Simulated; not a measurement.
# F6CoSn, PBE: a self-consistent calculation at fixed positions

Program: an electronic-structure code (development build), plane waves with its own PAW datasets. The cell is disordered. It was generated, and needn't be a real material.

## Input

Lengths are in Å, energies in eV and positions fractional. Keys for the starting density, mixing and convergence are left out.

```yaml
crystal:
  lattice:
    - [5.703148, 0.903491, -0.607065]
    - [1.326832, 5.069505, 0.977884]
    - [0.524217, 0.753894, 4.202004]
  atoms:
    - { symbol: F, position: [0.607593, 0.833707, 0.690196] }
    - { symbol: F, position: [0.19941, 0.952649, 0.799959] }
    - { symbol: F, position: [0.550274, 0.416793, 0.635494] }
    - { symbol: F, position: [0.591308, 0.529373, 0.136913] }
    - { symbol: F, position: [0.345885, 0.237172, 0.486316] }
    - { symbol: F, position: [0.901484, 0.309881, 0.481867] }
    - { symbol: Co, position: [0.832744, 0.003288, 0.166173] }
    - { symbol: Sn, position: [0.085479, 0.486422, 0.888541] }
kpoints:
  mp_grid: { grid: [4, 4, 5], shift: [0.0, 0.5, 0.5] }
magnetization:
  spin_polarized: false
scf:
  occupations: { method: fermi_dirac, width: 0.0102 }
  lower_state_search: "off"
hamiltonian:
  pseudopotentials: { kind: paw }
  xc: pbe
basis:
  ecutwfc: 420
```

## Result

- Free energy: -15984.1453 eV per cell, -1998.0182 eV per atom (its zero depends on the PAW datasets)
- Energy extrapolated to zero smearing: -15984.1396 eV per cell
- Valence electrons: 73
- k-points at the start of the run: 40
- Spin: not polarised

Electrons near each atom are the smooth valence density's integral over a sphere (radii in Å: F 0.96, Co 1.39, Sn 1.40). The spheres may overlap, only waves up to 11 Å⁻¹ are summed, and the values aren't ionic charges.

| Atom | Electrons |
|---|---|
| F 1 | 6.49 |
| F 2 | 6.51 |
| F 3 | 6.47 |
| F 4 | 6.45 |
| F 5 | 6.52 |
| F 6 | 6.54 |
| Co 7 | 15.57 |
| Sn 8 | 11.73 |

Long-wave Fourier components of the smooth valence density, as the integral over the cell of the density times exp(-iG·r), in electrons:

| h k l | d, Å | Re | Im |
|---|---|---|---|
| 1 0 0 | 5.353 | 3.97 | 9.15 |
| 0 1 0 | 4.558 | -0.20 | -7.95 |
| 1 1 0 | 4.408 | 2.69 | 3.40 |
| 0 0 1 | 3.960 | 1.90 | 4.46 |
| 0 1 1 | 3.809 | -2.66 | 3.16 |
| 1 1 1 | 3.477 | 12.4 | -4.18 |
| 1 0 -1 | 3.368 | -5.21 | 5.44 |
| 1 0 1 | 3.027 | 24.3 | -2.30 |
| 1 -1 0 | 2.954 | 8.54 | 9.00 |
| 2 1 0 | 2.833 | -6.05 | 15.6 |
| 1 -1 -1 | 2.830 | -8.97 | 15.9 |
| 2 0 0 | 2.676 | 0.54 | -2.19 |
| 1 1 -1 | 2.602 | -5.29 | 15.9 |
| 1 2 1 | 2.560 | 36.0 | 5.08 |

This state isn't known to be the ground state. Spin polarisation was switched off, and a magnetic state may lie much lower.
